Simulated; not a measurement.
# RbLaO2, a composed functional: a self-consistent calculation at fixed positions

Program: an electronic-structure code (development build), plane waves with its own PAW datasets. The cell is a crystal's, with a point defect. It was generated, and needn't be a real material.

## Input

Lengths are in Å, energies in eV and positions fractional. Keys for the starting density, mixing and convergence are left out.

```yaml
crystal:
  lattice:
    - [3.859028, -0.044649, 0.026905]
    - [-1.968181, 3.398508, 0.065188]
    - [0.072887, -2.091792, 6.670549]
  atoms:
    - { symbol: Rb, position: [0.524007, 0.996232, 0.471733] }
    - { symbol: La, position: [0.960291, 0.954612, 0.969299] }
    - { symbol: O, position: [0.240811, 0.432168, 0.65269] }
    - { symbol: O, position: [0.787017, 0.598479, 0.326451] }
kpoints:
  mp_grid: { grid: [3, 3, 2], shift: [0, 0, 0] }
magnetization:
  spin_polarized: false
scf:
  occupations: { method: fermi_dirac }
hamiltonian:
  pseudopotentials: { kind: paw }
  xc:
    exchange: pbe
    correlation: pbe
    exx: { coeff: 0.433, omega: 0.13 }
basis:
  ecutwfc: 420
```

## Result

The hybrid ran on the mesh above. Its free energy and density were then corrected to a 6×6×3 mesh, by adding the change that a PBE run showed between the two meshes.

- Free energy: -10659.7693 eV per cell, -2664.9423 eV per atom (its zero depends on the PAW datasets)
- Valence electrons: 32
- k-points at the start of the run: 10
- Spin: not polarised

Electrons near each atom are the smooth valence density's integral over a sphere (radii in Å: Rb 1.40, La 1.40, O 0.95). The spheres may overlap, only waves up to 11 Å⁻¹ are summed, and the values aren't ionic charges.

| Atom | Electrons |
|---|---|
| Rb 1 | 7.72 |
| La 2 | 7.89 |
| O 3 | 5.46 |
| O 4 | 5.48 |

Long-wave Fourier components of the smooth valence density, as the integral over the cell of the density times exp(-iG·r), in electrons:

| h k l | d, Å | Re | Im |
|---|---|---|---|
| 0 0 1 | 6.717 | -5.39 | -0.15 |
| 0 0 2 | 3.358 | 4.12 | 2.82 |
| 1 -1 0 | 3.342 | 3.39 | 0.68 |
| 0 1 -1 | 3.301 | -0.07 | 1.13 |
| 1 0 0 | 3.290 | 1.04 | 1.70 |
| 0 1 0 | 3.245 | 0.53 | 2.15 |
| 1 -1 1 | 3.197 | -0.50 | 0.00 |
| 1 0 -1 | 3.116 | -0.15 | 0.15 |
| 1 -1 -1 | 2.823 | 12.6 | -2.45 |
| 1 0 1 | 2.816 | 13.9 | 1.47 |
| 0 1 -2 | 2.743 | 13.9 | -3.21 |
| 0 1 1 | 2.649 | 6.39 | 0.55 |
| 1 -1 2 | 2.578 | 4.47 | 1.11 |
| 1 0 -2 | 2.517 | 6.02 | -0.15 |

This state isn't known to be the ground state.
